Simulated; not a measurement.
# In5CoHo, a composed functional: a self-consistent calculation at fixed positions

Program: an electronic-structure code (development build), plane waves with its own PAW datasets. The cell is strained, with displaced atoms. It was generated, and needn't be a real material.

## Input

Lengths are in Å, energies in eV and positions fractional. Keys for the starting density, mixing and convergence are left out.

```yaml
crystal:
  lattice:
    - [4.539884, -0.027387, 0.035902]
    - [-0.027387, 4.459391, 0.005809]
    - [0.058515, 0.009468, 7.364914]
  atoms:
    - { symbol: In, position: [0.992502, 0.531064, 0.325948] }
    - { symbol: In, position: [0.46684, 0.985921, 0.279267] }
    - { symbol: In, position: [0.945241, 0.475771, 0.690331] }
    - { symbol: In, position: [0.497137, 0.048204, 0.676555] }
    - { symbol: Co, position: [0.974538, 0.994622, 0.505327] }
    - { symbol: In, position: [0.494066, 0.460095, 0.99179] }
    - { symbol: Ho, position: [0.993724, 0.039377, 0.019686] }
kpoints:
  mp_grid: { grid: [4, 4, 3], shift: [0.5, 0.0, 0.5] }
magnetization:
  spin_polarized: false
scf:
  occupations: { method: fermi_dirac }
  lower_state_search: "off"
hamiltonian:
  pseudopotentials: { kind: paw }
  xc: { exchange: { rpbe: 0.52, rpw86: 0.48 }, correlation: lyp }
basis:
  ecutwfc: 420
```

## Result

- Free energy: -44595.7785 eV per cell, -6370.8255 eV per atom (its zero depends on the PAW datasets)
- Energy extrapolated to zero smearing: -44595.4335 eV per cell
- Valence electrons: 103
- k-points at the start of the run: 24
- Spin: not polarised

Electrons near each atom are the smooth valence density's integral over a sphere (radii in Å: In 1.40, Co 1.39, Ho 1.40). The spheres may overlap, only waves up to 11 Å⁻¹ are summed, and the values aren't ionic charges.

| Atom | Electrons |
|---|---|
| In 1 | 11.69 |
| In 2 | 11.63 |
| In 3 | 11.71 |
| In 4 | 11.65 |
| Co 5 | 16.83 |
| In 6 | 11.63 |
| Ho 7 | 19.10 |

Long-wave Fourier components of the smooth valence density, as its integral over the cell times exp(-iG·r), in electrons:

| h k l | d, Å | Re | Im |
|---|---|---|---|
| 0 0 1 | 7.364 | -2.34 | -1.77 |
| 1 0 0 | 4.539 | 21.3 | 4.25 |
| 0 1 0 | 4.459 | 21.3 | -7.73 |
| 1 0 1 | 3.892 | -13.4 | -4.37 |
| 1 0 -1 | 3.837 | -5.00 | -1.46 |
| 0 1 1 | 3.819 | -0.36 | -9.27 |
| 0 1 -1 | 3.810 | -11.7 | -2.37 |
| 0 0 2 | 3.682 | 12.4 | -6.52 |
| 1 -1 0 | 3.201 | 3.17 | -2.96 |
| 1 1 0 | 3.162 | 4.05 | -0.86 |
| 1 -1 1 | 2.945 | 19.5 | 2.92 |
| 1 -1 -1 | 2.925 | 16.5 | 3.37 |
| 1 1 1 | 2.919 | 17.6 | -2.60 |
| 1 1 -1 | 2.892 | 18.0 | -3.01 |

This state isn't known to be the ground state.
